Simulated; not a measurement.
# Bi2Zn2Sn2, r2SCAN: a self-consistent calculation at fixed positions

Program: an electronic-structure code (development build), plane waves with its own PAW datasets. The cell is a known structure type with other elements put in, then strained and with its atoms displaced. It was generated, and needn't be a real material.

## Input

Lengths are in Å, energies in eV and positions fractional. Keys for the starting density, mixing and convergence are left out.

```yaml
crystal:
  lattice:
    - [4.701957, 0.003535, -0.013578]
    - [-2.347917, 4.06369, 0.043934]
    - [-0.022249, 0.070286, 7.750875]
  atoms:
    - { symbol: Bi, position: [0.89753, 0.915972, 0.256316] }
    - { symbol: Bi, position: [0.971809, 0.980523, 0.726442] }
    - { symbol: Zn, position: [0.291745, 0.611116, 0.045951] }
    - { symbol: Zn, position: [0.636827, 0.334513, 0.563205] }
    - { symbol: Sn, position: [0.318724, 0.632112, 0.462888] }
    - { symbol: Sn, position: [0.744503, 0.409342, 0.971448] }
kpoints:
  mp_grid: { grid: [5, 5, 3], shift: [0.5, 0.0, 0.0] }
magnetization:
  spin_polarized: false
scf:
  occupations: { method: fermi_dirac }
  lower_state_search: "off"
hamiltonian:
  pseudopotentials: { kind: paw }
  xc: r2scan
basis:
  ecutwfc: 500
```

## Result

- Free energy: -43548.4442 eV per cell, -7258.0740 eV per atom (its zero depends on the PAW datasets)
- Energy extrapolated to zero smearing: -43548.4004 eV per cell
- Valence electrons: 82
- k-points at the start of the run: 38
- Spin: not polarised

Electrons near each atom are the smooth valence density's integral over a sphere (radii in Å: Bi 1.40, Zn 1.40, Sn 1.40). The spheres may overlap, only waves up to 11 Å⁻¹ are summed, and the values aren't ionic charges.

| Atom | Electrons |
|---|---|
| Bi 1 | 12.86 |
| Bi 2 | 12.83 |
| Zn 3 | 11.30 |
| Zn 4 | 11.20 |
| Sn 5 | 12.28 |
| Sn 6 | 12.36 |

Long-wave Fourier components of the smooth valence density, as its integral over the cell times exp(-iG·r), in electrons:

| h k l | d, Å | Re | Im |
|---|---|---|---|
| 0 0 1 | 7.750 | -1.94 | 0.35 |
| 1 0 0 | 4.073 | 4.92 | 6.90 |
| 1 -1 0 | 4.067 | 4.14 | 1.95 |
| 0 1 0 | 4.065 | -8.62 | 6.28 |
| 0 0 2 | 3.875 | 13.3 | -6.22 |
| 0 1 1 | 3.627 | 5.09 | 2.27 |
| 1 -1 -1 | 3.623 | -13.8 | -0.33 |
| 1 0 1 | 3.611 | 0.24 | 2.89 |
| 1 0 -1 | 3.599 | 9.99 | 1.21 |
| 1 -1 1 | 3.581 | 5.80 | -0.48 |
| 0 1 -1 | 3.573 | -16.6 | -0.40 |
| 0 1 2 | 2.831 | -35.6 | -3.83 |
| 1 -1 -2 | 2.825 | -23.1 | 0.22 |
| 1 0 2 | 2.813 | -20.7 | -5.19 |

This state isn't known to be the ground state.
